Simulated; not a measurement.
# CuO2Ca2Br2, r2SCAN +U: a self-consistent calculation at fixed positions

Program: an electronic-structure code (development build), plane waves with its own PAW datasets. The cell is strained, with displaced atoms. It was generated, and needn't be a real material.

## Input

Lengths are in Å, energies in eV and positions fractional. Keys for the starting density, mixing and convergence are left out.

```yaml
crystal:
  lattice:
    - [0.049208, 3.91984, 0.027845]
    - [3.922486, 0.049208, 0.008724]
    - [1.966414, 1.922497, -8.754825]
  atoms:
    - { symbol: Cu, position: [0.987221, 0.024115, 0.990496], spin: 1.0 }
    - { symbol: O, position: [0.462856, 0.999004, 0.996974], spin: 0.0 }
    - { symbol: O, position: [0.007574, 0.462594, 0.998582], spin: 0.0 }
    - { symbol: Ca, position: [0.416624, 0.427551, 0.179647], spin: 0.0 }
    - { symbol: Ca, position: [0.593938, 0.58883, 0.813671], spin: 0.0 }
    - { symbol: Br, position: [0.182892, 0.130601, 0.664192], spin: 0.0 }
    - { symbol: Br, position: [0.820139, 0.851791, 0.325852], spin: 0.0 }
kpoints:
  mp_grid: { grid: [5, 5, 2], shift: [0.0, 0.5, 0.5] }
magnetization:
  spin_polarized: true
scf:
  occupations: { method: fermi_dirac }
hamiltonian:
  pseudopotentials: { kind: paw }
  xc: r2scan
  hubbard:
    projectors: all-electron-ortho-atomic
    sites: [{ species: Cu, l: d, u_eff: 4.73 }]
basis:
  ecutwfc: 500
```

## Result

- Free energy: -17005.7821 eV per cell, -2429.3974 eV per atom (its zero depends on the PAW datasets)
- Energy extrapolated to zero smearing: -17005.7760 eV per cell
- Valence electrons: 65
- k-points at the start of the run: 25
- Spin: collinear
- Total spin moment of the cell: about 0.9 μB

Electrons near each atom are the smooth valence density's integral over a sphere (radii in Å: Cu 1.40, O 0.95, Ca 1.40, Br 1.40). The spheres may overlap, only waves up to 11 Å⁻¹ are summed, and the values aren't ionic charges. The spin moments are the program's own, from other spheres that don't overlap.

| Atom | Electrons | Spin moment, μB |
|---|---|---|
| Cu 1 | 19.35 | 0.63 |
| O 2 | 5.72 | 0.13 |
| O 3 | 5.76 | 0.12 |
| Ca 4 | 8.41 | 0.00 |
| Ca 5 | 8.41 | 0.00 |
| Br 6 | 6.15 | 0.00 |
| Br 7 | 6.16 | 0.00 |

Eigenvalues of the Hubbard occupation matrices (spin up; spin down):

- Cu 1 3d: 0.98 0.99 1.00 1.00 1.00; 0.39 0.98 0.99 1.00 1.00

Long-wave Fourier components of the smooth valence density, as its integral over the cell times exp(-iG·r), in electrons:

| h k l | d, Å | Re | Im |
|---|---|---|---|
| 0 0 1 | 8.772 | 31.2 | 1.20 |
| 0 0 2 | 4.386 | 12.7 | 1.56 |
| 1 0 0 | 3.836 | 8.06 | 0.18 |
| 0 1 0 | 3.830 | 9.47 | -2.65 |
| 0 1 1 | 3.824 | 8.22 | -1.98 |
| 1 0 1 | 3.813 | 9.68 | 0.96 |
| 1 0 -1 | 3.277 | 9.85 | -0.80 |
| 0 1 -1 | 3.263 | 9.08 | -4.52 |
| 0 1 2 | 3.251 | 11.0 | -2.27 |
| 1 0 2 | 3.234 | 10.2 | 1.21 |
| 0 0 3 | 2.924 | 17.9 | 2.77 |
| 1 1 1 | 2.807 | 21.0 | -2.42 |
| 1 -1 0 | 2.738 | 20.1 | 3.33 |
| 1 1 0 | 2.684 | 8.48 | -3.29 |

This state isn't known to be the ground state.
